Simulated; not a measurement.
# Cd2Pr4S8, a composed functional: a self-consistent calculation at fixed positions

Program: an electronic-structure code (development build), plane waves with its own PAW datasets. The cell is a known structure type with other elements put in, then strained and with its atoms displaced. It was generated, and needn't be a real material.

## Input

Lengths are in Å, energies in eV and positions fractional. Keys for the starting density, mixing and convergence are left out.

```yaml
crystal:
  lattice:
    - [-0.299329, 5.812787, 5.550332]
    - [5.409758, -0.200274, 5.451277]
    - [5.338675, 5.642649, -0.129191]
  atoms:
    - { symbol: Cd, position: [0.128485, 0.125202, 0.115736] }
    - { symbol: Cd, position: [0.891554, 0.846391, 0.865041] }
    - { symbol: Pr, position: [0.507113, 0.502803, 0.506595] }
    - { symbol: Pr, position: [0.988451, 0.508021, 0.497394] }
    - { symbol: Pr, position: [0.480557, 0.513227, 0.008408] }
    - { symbol: Pr, position: [0.509782, 0.991701, 0.488939] }
    - { symbol: S, position: [0.253228, 0.272973, 0.254164] }
    - { symbol: S, position: [0.268326, 0.774032, 0.714401] }
    - { symbol: S, position: [0.230214, 0.266869, 0.730617] }
    - { symbol: S, position: [0.744178, 0.290133, 0.719729] }
    - { symbol: S, position: [0.698666, 0.28013, 0.259886] }
    - { symbol: S, position: [0.757716, 0.738845, 0.75016] }
    - { symbol: S, position: [0.26196, 0.736949, 0.252775] }
    - { symbol: S, position: [0.726033, 0.739251, 0.29689] }
kpoints:
  mp_grid: { grid: [3, 3, 3], shift: [0.5, 0.0, 0.5] }
magnetization:
  spin_polarized: false
scf:
  occupations: { method: fermi_dirac }
  lower_state_search: "off"
hamiltonian:
  pseudopotentials: { kind: paw }
  xc: { exchange: { rpbe: 0.7, b88: 0.3 }, correlation: pbe }
basis:
  ecutwfc: 420
```

## Result

- Free energy: -51590.8135 eV per cell, -3685.0581 eV per atom (its zero depends on the PAW datasets)
- Energy extrapolated to zero smearing: -51589.9366 eV per cell
- Valence electrons: 140
- k-points at the start of the run: 14
- Spin: not polarised

Electrons near each atom are the smooth valence density's integral over a sphere (radii in Å: Cd 1.40, Pr 1.40, S 1.32). The spheres may overlap, only waves up to 11 Å⁻¹ are summed, and the values aren't ionic charges.

| Atom | Electrons |
|---|---|
| Cd 1 | 18.65 |
| Cd 2 | 18.77 |
| Pr 3 | 10.61 |
| Pr 4 | 10.56 |
| Pr 5 | 10.53 |
| Pr 6 | 10.59 |
| S 7 | 5.47 |
| S 8 | 5.48 |
| S 9 | 5.39 |
| S 10 | 5.45 |
| S 11 | 5.46 |
| S 12 | 5.55 |
| S 13 | 5.44 |
| S 14 | 5.58 |

Long-wave Fourier components of the smooth valence density, as its integral over the cell times exp(-iG·r), in electrons:

| h k l | d, Å | Re | Im |
|---|---|---|---|
| 1 0 0 | 6.725 | 2.64 | -1.33 |
| 0 1 0 | 6.560 | -1.90 | 4.40 |
| 0 0 1 | 6.465 | -0.34 | 0.54 |
| 1 1 1 | 6.262 | -2.99 | -0.43 |
| 1 0 1 | 5.818 | 1.17 | -0.23 |
| 1 1 0 | 5.562 | -1.86 | -2.57 |
| 0 1 1 | 5.512 | -2.89 | -0.94 |
| 1 -1 0 | 4.139 | 31.6 | -4.78 |
| 0 1 -1 | 4.035 | 31.7 | -0.46 |
| 2 1 1 | 4.006 | -31.7 | -2.99 |
| 1 0 -1 | 3.999 | 32.0 | -9.64 |
| 1 1 2 | 3.877 | -30.9 | -10.0 |
| 1 2 1 | 3.836 | -30.3 | -5.17 |
| 2 0 1 | 3.549 | -32.3 | 2.50 |

This state isn't known to be the ground state.
